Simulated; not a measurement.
# S8Sb2Cr6, LDA +U: a self-consistent calculation at fixed positions

Program: an electronic-structure code (development build), plane waves with its own PAW datasets. The cell is a known structure type with other elements put in, at an estimated volume. It was generated, and needn't be a real material.

## Input

Lengths are in Å, energies in eV and positions fractional. Keys for the starting density, mixing and convergence are left out.

```yaml
crystal:
  lattice:
    - [0.0, 10.87140742, 0.0]
    - [5.43570371, 0.0, 0.0]
    - [2.71785186, 2.71785186, -5.42617531]
  atoms:
    - { symbol: S, position: [0.308425, 0.61685, 0.25784] }
    - { symbol: S, position: [0.808425, 0.61685, 0.25784] }
    - { symbol: S, position: [0.191575, 0.87469, 0.74216] }
    - { symbol: S, position: [0.691575, 0.87469, 0.74216] }
    - { symbol: S, position: [0.062655, 0.12531, 0.25784] }
    - { symbol: S, position: [0.562655, 0.12531, 0.25784] }
    - { symbol: S, position: [0.437345, 0.38315, 0.74216] }
    - { symbol: S, position: [0.937345, 0.38315, 0.74216] }
    - { symbol: Sb, position: [0.0, 0.0, 0.0] }
    - { symbol: Sb, position: [0.5, 0.0, 0.0] }
    - { symbol: Cr, position: [0.125, 0.75, 0.5], spin: 3.0 }
    - { symbol: Cr, position: [0.625, 0.75, 0.5], spin: 3.0 }
    - { symbol: Cr, position: [0.375, 0.25, 0.5], spin: 3.0 }
    - { symbol: Cr, position: [0.875, 0.25, 0.5], spin: 3.0 }
    - { symbol: Cr, position: [0.25, 0.5, 0.0], spin: 3.0 }
    - { symbol: Cr, position: [0.75, 0.5, 0.0], spin: 3.0 }
kpoints:
  mp_grid: { grid: [2, 4, 4], shift: [0.5, 0.0, 0.0] }
magnetization:
  spin_polarized: true
scf:
  occupations: { method: fermi_dirac }
hamiltonian:
  pseudopotentials: { kind: paw }
  xc: lda
  hubbard:
    projectors: all-electron-ortho-atomic
    sites:
      - { species: Cr, l: d, u_eff: 3.61 }
      - { species: S, l: p, u_eff: 0.0 }
    v: [{ species: [Cr, S], l: [d, p], v: 0.79, r_cut: 2.794 }]
basis:
  ecutwfc: 420
```

## Result

- Free energy: -39556.5160 eV per cell, -2472.2822 eV per atom (its zero depends on the PAW datasets)
- Energy extrapolated to zero smearing: -39556.4319 eV per cell
- Valence electrons: 162
- k-points at the start of the run: 16 (the crystal's symmetry wasn't imposed)
- Spin: collinear
- Total spin moment of the cell: about 26.0 μB

Electrons near each atom are the smooth valence density's integral over a sphere (radii in Å: S 1.32, Sb 1.40, Cr 1.40). The spheres may overlap, only waves up to 11 Å⁻¹ are summed, and the values aren't ionic charges. The spin moments are the program's own, from other spheres that don't overlap.

| Atom | Electrons | Spin moment, μB |
|---|---|---|
| S 1 | 5.58 | -0.08 |
| S 2 | 5.58 | -0.08 |
| S 3 | 5.58 | -0.08 |
| S 4 | 5.58 | -0.08 |
| S 5 | 5.58 | -0.09 |
| S 6 | 5.58 | -0.09 |
| S 7 | 5.58 | -0.09 |
| S 8 | 5.58 | -0.09 |
| Sb 9 | 13.32 | 0.03 |
| Sb 10 | 13.32 | 0.03 |
| Cr 11 | 13.46 | 3.47 |
| Cr 12 | 13.46 | 3.47 |
| Cr 13 | 13.46 | 3.47 |
| Cr 14 | 13.46 | 3.47 |
| Cr 15 | 13.40 | 3.52 |
| Cr 16 | 13.40 | 3.52 |

Long-wave Fourier components of the smooth valence density, as its integral over the cell times exp(-iG·r), in electrons:

| h k l | d, Å | Re | Im |
|---|---|---|---|
| 0 0 1 | 5.426 | -1.59 | 0.00 |
| 0 1 1 | 4.860 | -0.67 | 0.00 |
| 2 0 1 | 4.860 | -0.67 | 0.00 |
| 0 1 0 | 4.860 | -0.67 | 0.00 |
| 2 0 0 | 4.860 | -0.67 | 0.00 |
| 2 1 1 | 3.844 | -0.65 | 0.00 |
| 2 -1 0 | 3.844 | -0.65 | 0.00 |
| 2 1 2 | 3.136 | 76.4 | 22.7 |
| 2 -1 1 | 3.136 | 76.4 | -22.7 |
| 2 -1 -1 | 3.136 | 76.4 | 22.7 |
| 2 1 0 | 3.136 | 76.4 | -22.7 |
| 0 1 2 | 3.011 | -0.87 | 0.00 |
| 2 0 2 | 3.011 | -0.87 | 0.00 |
| 0 1 -1 | 3.011 | -0.87 | 0.00 |

This state isn't known to be the ground state.
